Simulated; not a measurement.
# Mo2Al2B2, a composed functional: a self-consistent calculation at fixed positions

Program: an electronic-structure code (development build), plane waves with its own PAW datasets. The cell is strained, with displaced atoms. It was generated, and needn't be a real material.

## Input

Lengths are in Å, energies in eV and positions fractional. Keys for the starting density, mixing and convergence are left out.

```yaml
crystal:
  lattice:
    - [3.175378, -0.003569, -0.012132]
    - [1.595458, -6.83998, -0.00034]
    - [0.011717, 0.00254, -3.051179]
  atoms:
    - { symbol: Mo, position: [0.151696, 0.840927, 0.710185] }
    - { symbol: Mo, position: [0.984976, 0.144051, 0.304739] }
    - { symbol: Al, position: [0.353072, 0.3435, 0.761551] }
    - { symbol: Al, position: [0.677281, 0.584954, 0.272377] }
    - { symbol: B, position: [0.492819, 0.060895, 0.818906] }
    - { symbol: B, position: [0.498172, 0.911477, 0.143874] }
kpoints:
  mp_grid: { grid: [6, 3, 6], shift: [0.5, 0.5, 0.5] }
magnetization:
  spin_polarized: false
scf:
  occupations: { method: fermi_dirac }
  lower_state_search: "off"
hamiltonian:
  pseudopotentials: { kind: paw }
  xc: { exchange: { b88: 0.54, slater: 0.46 }, correlation: pbesol }
basis:
  ecutwfc: 420
```

## Result

- Free energy: -11147.4357 eV per cell, -1857.9060 eV per atom (its zero depends on the PAW datasets)
- Energy extrapolated to zero smearing: -11147.4152 eV per cell
- Valence electrons: 40
- k-points at the start of the run: 54
- Spin: not polarised

Electrons near each atom are the smooth valence density's integral over a sphere (radii in Å: Mo 1.40, Al 1.40, B 1.15). The spheres may overlap, only waves up to 11 Å⁻¹ are summed, and the values aren't ionic charges.

| Atom | Electrons |
|---|---|
| Mo 1 | 13.64 |
| Mo 2 | 13.55 |
| Al 3 | 2.87 |
| Al 4 | 2.40 |
| B 5 | 4.00 |
| B 6 | 4.12 |

Long-wave Fourier components of the smooth valence density, as the integral over the cell of the density times exp(-iG·r), in electrons:

| h k l | d, Å | Re | Im |
|---|---|---|---|
| 0 1 0 | 6.838 | 15.8 | 0.34 |
| 0 2 0 | 3.419 | -3.70 | -0.13 |
| 1 1 0 | 3.095 | 10.6 | -5.93 |
| 1 0 0 | 3.091 | 8.91 | -5.97 |
| 0 0 1 | 3.051 | -3.12 | 0.45 |
| 0 1 -1 | 2.788 | 8.50 | 0.65 |
| 0 1 1 | 2.785 | -10.8 | 0.55 |
| 1 2 0 | 2.608 | 1.41 | -0.95 |
| 1 -1 0 | 2.603 | -0.53 | -0.65 |
| 0 3 0 | 2.279 | -9.90 | -1.30 |
| 0 2 -1 | 2.278 | 10.1 | 1.52 |
| 0 2 1 | 2.275 | -7.05 | 0.08 |
| 1 1 1 | 2.180 | -7.36 | 2.44 |
| 1 0 1 | 2.180 | 1.04 | -1.24 |

This state isn't known to be the ground state.
